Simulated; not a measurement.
# Cu2Sc2O4, r2SCAN +U: a self-consistent calculation at fixed positions

Program: an electronic-structure code (development build), plane waves with its own PAW datasets. The cell matches entry 4000156 of the Crystallography Open Database, at 0.962 times its volume per atom.

## Input

Lengths are in Å, energies in eV and positions fractional. Keys for the starting density, mixing and convergence are left out.

```yaml
crystal:
  lattice:
    - [3.17293251, 0.0, 0.0]
    - [-1.58646626, 2.74784483, 0.0]
    - [0.0, 0.0, 11.23811911]
  atoms:
    - { symbol: Cu, position: [0.3333, 0.6667, 0.25] }
    - { symbol: Cu, position: [0.6666, 0.3333, 0.75] }
    - { symbol: Sc, position: [0.0, 0.0, 0.5] }
    - { symbol: Sc, position: [0.0, 0.0, 0.0] }
    - { symbol: O, position: [0.3333, 0.6667, 0.08928] }
    - { symbol: O, position: [0.6666, 0.3333, 0.58928] }
    - { symbol: O, position: [0.3333, 0.6667, 0.41072] }
    - { symbol: O, position: [0.6667, 0.3334, 0.91072] }
kpoints:
  mp_grid: { grid: [7, 7, 2], shift: [0.0, 0.0, 0.0] }
magnetization:
  spin_polarized: false
scf:
  occupations: { method: fermi_dirac }
hamiltonian:
  pseudopotentials: { kind: paw }
  xc: r2scan
  hubbard:
    projectors: all-electron-ortho-atomic
    sites: [{ species: Cu, l: d, u_eff: 1.59 }]
basis:
  ecutwfc: 500
```

## Result

- Free energy: -19827.8258 eV per cell, -2478.4782 eV per atom (its zero depends on the PAW datasets)
- Energy extrapolated to zero smearing: -19827.8258 eV per cell
- Valence electrons: 84
- k-points at the start of the run: 50
- Spin: not polarised

Electrons near each atom are the smooth valence density's integral over a sphere (radii in Å: Cu 1.40, Sc 1.40, O 0.95). The spheres may overlap, only waves up to 11 Å⁻¹ are summed, and the values aren't ionic charges.

| Atom | Electrons |
|---|---|
| Cu 1 | 19.15 |
| Cu 2 | 19.15 |
| Sc 3 | 10.13 |
| Sc 4 | 10.13 |
| O 5 | 5.83 |
| O 6 | 5.83 |
| O 7 | 5.83 |
| O 8 | 5.83 |

Eigenvalues of the Hubbard occupation matrices (for one spin):

- Cu 1 3d: 0.85 0.99 0.99 1.00 1.00
- Cu 2 3d: 0.85 0.99 0.99 1.00 1.00

Long-wave Fourier components of the smooth valence density, as its integral over the cell times exp(-iG·r), in electrons:

| h k l | d, Å | Re | Im |
|---|---|---|---|
| 0 0 2 | 5.619 | -7.11 | 0.00 |
| 0 0 4 | 2.809 | 29.5 | 0.00 |
| 0 1 0 | 2.748 | -10.9 | 0.00 |
| 1 -1 0 | 2.748 | -10.9 | -0.01 |
| 1 0 0 | 2.748 | -10.9 | -0.01 |
| 0 1 1 | 2.669 | 31.5 | 0.00 |
| 0 1 -1 | 2.669 | -31.5 | 0.00 |
| 1 -1 1 | 2.669 | 31.5 | 0.01 |
| 1 -1 -1 | 2.669 | -31.5 | -0.01 |
| 1 0 1 | 2.669 | -31.5 | -0.01 |
| 1 0 -1 | 2.669 | 31.5 | 0.01 |
| 0 1 2 | 2.469 | 20.3 | 0.00 |
| 0 1 -2 | 2.469 | 20.3 | 0.00 |
| 1 -1 2 | 2.469 | 20.3 | 0.00 |

This state isn't known to be the ground state.
